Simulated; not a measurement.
# F6I2Sn4, r2SCAN: a self-consistent calculation at fixed positions

Program: an electronic-structure code (development build), plane waves with its own PAW datasets. The cell is a slab in vacuum. It was generated, and needn't be a real material.

## Input

Lengths are in Å, energies in eV and positions fractional. Keys for the starting density, mixing and convergence are left out.

```yaml
crystal:
  lattice:
    - [7.215654, 0.0, 0.0]
    - [-1.320093, -3.847262, 0.0]
    - [0.0, 0.0, 18.402928]
  atoms:
    - { symbol: F, position: [0.436685, 0.176519, 0.043209] }
    - { symbol: F, position: [0.648913, 0.829484, 0.309737] }
    - { symbol: F, position: [0.532025, 0.176891, 0.333487] }
    - { symbol: F, position: [0.607235, 0.782912, 0.09542] }
    - { symbol: I, position: [0.040944, 0.928311, 0.218846] }
    - { symbol: I, position: [0.035614, 0.894831, 0.454622] }
    - { symbol: F, position: [0.623635, 0.288798, 0.209316] }
    - { symbol: F, position: [0.476298, 0.698558, 0.455383] }
    - { symbol: Sn, position: [0.726564, 0.367784, 0.096618] }
    - { symbol: Sn, position: [0.349079, 0.608526, 0.361488] }
    - { symbol: Sn, position: [0.76847, 0.358083, 0.291189] }
    - { symbol: Sn, position: [0.280462, 0.559902, 0.050207] }
kpoints:
  mp_grid: { grid: [3, 5, 1], shift: [0.5, 0.0, 0.0] }
magnetization:
  spin_polarized: false
scf:
  occupations: { method: fermi_dirac }
  lower_state_search: "off"
hamiltonian:
  pseudopotentials: { kind: paw }
  xc: r2scan
basis:
  ecutwfc: 500
```

## Result

- Free energy: -44067.8045 eV per cell, -3672.3170 eV per atom (its zero depends on the PAW datasets)
- Energy extrapolated to zero smearing: -44067.7277 eV per cell
- Valence electrons: 132
- k-points at the start of the run: 8
- Spin: not polarised

Electrons near each atom are the smooth valence density's integral over a sphere (radii in Å: F 0.96, I 1.40, Sn 1.40). The spheres may overlap, only waves up to 11 Å⁻¹ are summed, and the values aren't ionic charges.

| Atom | Electrons |
|---|---|
| F 1 | 6.75 |
| F 2 | 6.82 |
| F 3 | 6.91 |
| F 4 | 6.76 |
| I 5 | 15.09 |
| I 6 | 14.99 |
| F 7 | 6.87 |
| F 8 | 6.73 |
| Sn 9 | 12.07 |
| Sn 10 | 12.19 |
| Sn 11 | 13.11 |
| Sn 12 | 11.97 |

Long-wave Fourier components of the smooth valence density, as the integral over the cell of the density times exp(-iG·r), in electrons:

| h k l | d, Å | Re | Im |
|---|---|---|---|
| 0 0 1 | 18.403 | 0.35 | -83.8 |
| 0 0 2 | 9.201 | 0.04 | 2.92 |
| 1 0 0 | 6.825 | -13.6 | 6.88 |
| 1 0 1 | 6.399 | 3.56 | 12.1 |
| 1 0 -1 | 6.399 | -25.2 | -3.01 |
| 0 0 3 | 6.134 | 11.0 | -26.0 |
| 1 0 2 | 5.482 | 2.32 | -24.9 |
| 1 0 -2 | 5.482 | -14.2 | -20.2 |
| 0 0 4 | 4.601 | 7.31 | -18.6 |
| 1 0 3 | 4.562 | -39.3 | 12.6 |
| 1 0 -3 | 4.562 | -12.4 | -20.7 |
| 1 -1 0 | 3.943 | -0.63 | -9.83 |
| 1 -1 1 | 3.856 | -19.1 | 0.70 |
| 1 -1 -1 | 3.856 | 1.22 | -5.74 |

This state isn't known to be the ground state.
